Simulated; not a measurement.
# CoS3Cl, a composed functional: a self-consistent calculation at fixed positions

Program: an electronic-structure code (development build), plane waves with its own PAW datasets. The system is an isolated atom, molecule or cluster in a periodic box.

## Input

Lengths are in Å, energies in eV and positions fractional. Keys for the starting density, mixing and convergence are left out.

```yaml
crystal:
  lattice:
    - [14.726482, 0.0, 0.0]
    - [0.0, 14.561367, 0.0]
    - [0.0, 0.0, 14.928393]
  atoms:
    - { symbol: Co, position: [0.520007295, 0.513979405, 0.510510642], spin: 3 }
    - { symbol: S, position: [0.60131582, 0.596795043, 0.521163946] }
    - { symbol: S, position: [0.508802347, 0.450691357, 0.393291838] }
    - { symbol: S, position: [0.39868418, 0.562078672, 0.536256135] }
    - { symbol: Cl, position: [0.5415825, 0.403204957, 0.606708162] }
kpoints:
  mp_grid: { grid: [1, 1, 1], shift: [0.0, 0.0, 0.0] }
magnetization:
  spin_polarized: true
scf:
  occupations: { method: fermi_dirac, width: 0.011 }
hamiltonian:
  pseudopotentials: { kind: paw }
  xc: { exchange: { slater: 0.29, b88: 0.71 }, correlation: lyp }
basis:
  ecutwfc: 420
```

## Result

- Free energy: -8843.5892 eV per cell, -1768.7178 eV per atom (its zero depends on the PAW datasets)
- Energy extrapolated to zero smearing: -8843.5892 eV per cell
- Valence electrons: 42
- k-points at the start of the run: 1
- Spin: collinear
- Total spin moment of the cell: about 2.0 μB

Electrons near each atom are the smooth valence density's integral over a sphere (radii in Å: Co 1.39, S 1.32, Cl 1.28). The spheres may overlap, only waves up to 11 Å⁻¹ are summed, and the values aren't ionic charges. The spin moments are the program's own, from other spheres that don't overlap.

| Atom | Electrons | Spin moment, μB |
|---|---|---|
| Co 1 | 18.37 | 0.52 |
| S 2 | 6.03 | 0.10 |
| S 3 | 5.20 | 0.26 |
| S 4 | 5.25 | 0.24 |
| Cl 5 | 6.11 | -0.03 |

Long-wave Fourier components of the smooth valence density, as its integral over the cell times exp(-iG·r), in electrons:

| h k l | d, Å | Re | Im |
|---|---|---|---|
| 0 0 1 | 14.928 | -37.9 | 3.86 |
| 1 0 0 | 14.726 | -38.2 | 4.14 |
| 0 1 0 | 14.561 | -37.8 | 1.19 |
| 1 0 1 | 10.484 | 33.8 | -6.90 |
| 1 0 -1 | 10.484 | 35.2 | -0.41 |
| 0 1 1 | 10.424 | 34.6 | -5.21 |
| 0 1 -1 | 10.424 | 34.0 | 0.69 |
| 1 1 0 | 10.354 | 34.9 | -3.67 |
| 1 -1 0 | 10.354 | 34.3 | -3.11 |
| 1 1 1 | 8.508 | -31.4 | 7.35 |
| 1 1 -1 | 8.508 | -31.5 | 1.32 |
| 1 -1 1 | 8.508 | -30.4 | 3.56 |
| 1 -1 -1 | 8.508 | -32.2 | -0.21 |
| 0 0 2 | 7.464 | 28.1 | -6.80 |

This state isn't known to be the ground state.
